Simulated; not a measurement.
# Tl2F7NaHg, r2SCAN: a self-consistent calculation at fixed positions

Program: an electronic-structure code (development build), plane waves with its own PAW datasets. The cell is a crystal's, with a point defect. It was generated, and needn't be a real material.

## Input

Lengths are in Å, energies in eV and positions fractional. Keys for the starting density, mixing and convergence are left out.

```yaml
crystal:
  lattice:
    - [-0.156388, 4.551953, 4.567535]
    - [4.10813, -0.061274, 4.472421]
    - [4.105159, 4.453867, -0.058303]
  atoms:
    - { symbol: Tl, position: [0.240765, 0.250805, 0.250803] }
    - { symbol: Tl, position: [0.760027, 0.758052, 0.734301] }
    - { symbol: F, position: [0.781714, 0.226781, 0.235666] }
    - { symbol: F, position: [0.230897, 0.758008, 0.234371] }
    - { symbol: F, position: [0.231086, 0.769832, 0.765227] }
    - { symbol: F, position: [0.75968, 0.235641, 0.761936] }
    - { symbol: F, position: [0.232992, 0.227683, 0.775757] }
    - { symbol: F, position: [0.766141, 0.76316, 0.229474] }
    - { symbol: Na, position: [0.507837, 0.491597, 0.494117] }
    - { symbol: F, position: [0.0105, 0.99252, 0.999434] }
    - { symbol: Hg, position: [0.283593, 0.966368, 0.946469] }
kpoints:
  mp_grid: { grid: [4, 4, 4], shift: [0.5, 0.5, 0.0] }
magnetization:
  spin_polarized: false
scf:
  occupations: { method: gaussian, width: 0.0274 }
  lower_state_search: "off"
hamiltonian:
  pseudopotentials: { kind: paw }
  xc: r2scan
basis:
  ecutwfc: 500
```

## Result

- Free energy: -43878.8233 eV per cell, -3988.9839 eV per atom (its zero depends on the PAW datasets)
- Energy extrapolated to zero smearing: -43878.8233 eV per cell
- Valence electrons: 104
- k-points at the start of the run: 32
- Spin: not polarised

Electrons near each atom are the smooth valence density's integral over a sphere (radii in Å: Tl 1.40, F 0.96, Na 1.40, Hg 1.40). The spheres may overlap, only waves up to 11 Å⁻¹ are summed, and the values aren't ionic charges.

| Atom | Electrons |
|---|---|
| Tl 1 | 11.10 |
| Tl 2 | 11.11 |
| F 3 | 6.67 |
| F 4 | 7.12 |
| F 5 | 6.75 |
| F 6 | 6.63 |
| F 7 | 7.74 |
| F 8 | 6.62 |
| Na 9 | 8.39 |
| F 10 | 7.20 |
| Hg 11 | 23.51 |

Long-wave Fourier components of the smooth valence density, as its integral over the cell times exp(-iG·r), in electrons:

| h k l | d, Å | Re | Im |
|---|---|---|---|
| 1 0 0 | 5.233 | 0.82 | -15.7 |
| 0 1 0 | 5.083 | 19.2 | 3.34 |
| 0 0 1 | 5.078 | 17.3 | 4.91 |
| 1 1 1 | 4.983 | 6.44 | -15.1 |
| 1 1 0 | 4.547 | 8.34 | -15.4 |
| 1 0 1 | 4.531 | 9.96 | -18.1 |
| 0 1 1 | 4.181 | 21.0 | 8.98 |
| 2 1 1 | 3.221 | 3.41 | -3.74 |
| 0 1 -1 | 3.198 | 29.2 | -2.77 |
| 1 0 -1 | 3.133 | 9.27 | -12.0 |
| 1 -1 0 | 3.130 | 10.5 | -12.3 |
| 1 2 1 | 3.025 | 21.6 | -9.28 |
| 1 1 2 | 3.018 | 22.7 | -8.73 |
| 2 1 0 | 2.762 | -14.4 | 2.25 |

This state isn't known to be the ground state.
